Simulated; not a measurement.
# V2N2, LDA +U: a self-consistent calculation at fixed positions

Program: an electronic-structure code (development build), plane waves with its own PAW datasets. The cell is a known structure type with other elements put in, at an estimated volume. It was generated, and needn't be a real material.

## Input

Lengths are in Å, energies in eV and positions fractional. Keys for the starting density, mixing and convergence are left out.

```yaml
crystal:
  lattice:
    - [4.30211509, 2.15105755, 2.15105755]
    - [2.15105755, 4.30211509, 2.15105755]
    - [2.15105755, 2.15105755, 4.30211509]
  atoms:
    - { symbol: V, position: [0.0, 0.0, 0.0], spin: 2.0 }
    - { symbol: V, position: [0.5, 0.5, 0.5], spin: -2.0 }
    - { symbol: "N", position: [0.25, 0.25, 0.25] }
    - { symbol: "N", position: [0.75, 0.75, 0.75] }
kpoints:
  mp_grid: { grid: [7, 7, 7], shift: [0.0, 0.0, 0.0] }
magnetization:
  spin_polarized: true
scf:
  occupations: { method: fermi_dirac }
hamiltonian:
  pseudopotentials: { kind: paw }
  xc: lda
  hubbard:
    projectors: all-electron-ortho-atomic
    sites: [{ species: V, l: d, u_eff: 4.8 }]
basis:
  ecutwfc: 420
```

## Result

- Free energy: -6464.6664 eV per cell, -1616.1666 eV per atom (its zero depends on the PAW datasets)
- Energy extrapolated to zero smearing: -6464.6663 eV per cell
- Valence electrons: 36
- k-points at the start of the run: 44
- Spin: collinear
- Total spin moment of the cell: about 0.0 μB

Electrons near each atom are the smooth valence density's integral over a sphere (radii in Å: V 1.40, N 1.02). The spheres may overlap, only waves up to 11 Å⁻¹ are summed, and the values aren't ionic charges. The spin moments are the program's own, from other spheres that don't overlap.

| Atom | Electrons | Spin moment, μB |
|---|---|---|
| V 1 | 12.48 | 1.62 |
| V 2 | 12.48 | -1.62 |
| N 3 | 4.97 | 0.00 |
| N 4 | 4.97 | 0.00 |

Long-wave Fourier components of the smooth valence density, as its integral over the cell times exp(-iG·r), in electrons:

| h k l | d, Å | Re | Im |
|---|---|---|---|
| 2 2 2 | 2.484 | 8.63 | 0.00 |
| 1 1 0 | 2.484 | 8.45 | 0.00 |
| 0 1 1 | 2.484 | 8.45 | 0.00 |
| 1 0 1 | 2.484 | 8.45 | 0.00 |
| 1 2 1 | 2.151 | 17.1 | 0.00 |
| 1 1 2 | 2.151 | 17.1 | 0.00 |
| 2 1 1 | 2.151 | 17.1 | 0.00 |
| 2 3 3 | 1.521 | 10.0 | 0.00 |
| 3 3 2 | 1.521 | 10.0 | 0.00 |
| 3 2 3 | 1.521 | 10.0 | 0.00 |
| 0 1 -1 | 1.521 | 9.57 | 0.00 |
| 1 0 -1 | 1.521 | 9.57 | 0.00 |
| 1 -1 0 | 1.521 | 9.57 | 0.00 |
| 3 4 3 | 1.297 | 4.41 | 0.00 |

This state isn't known to be the ground state.
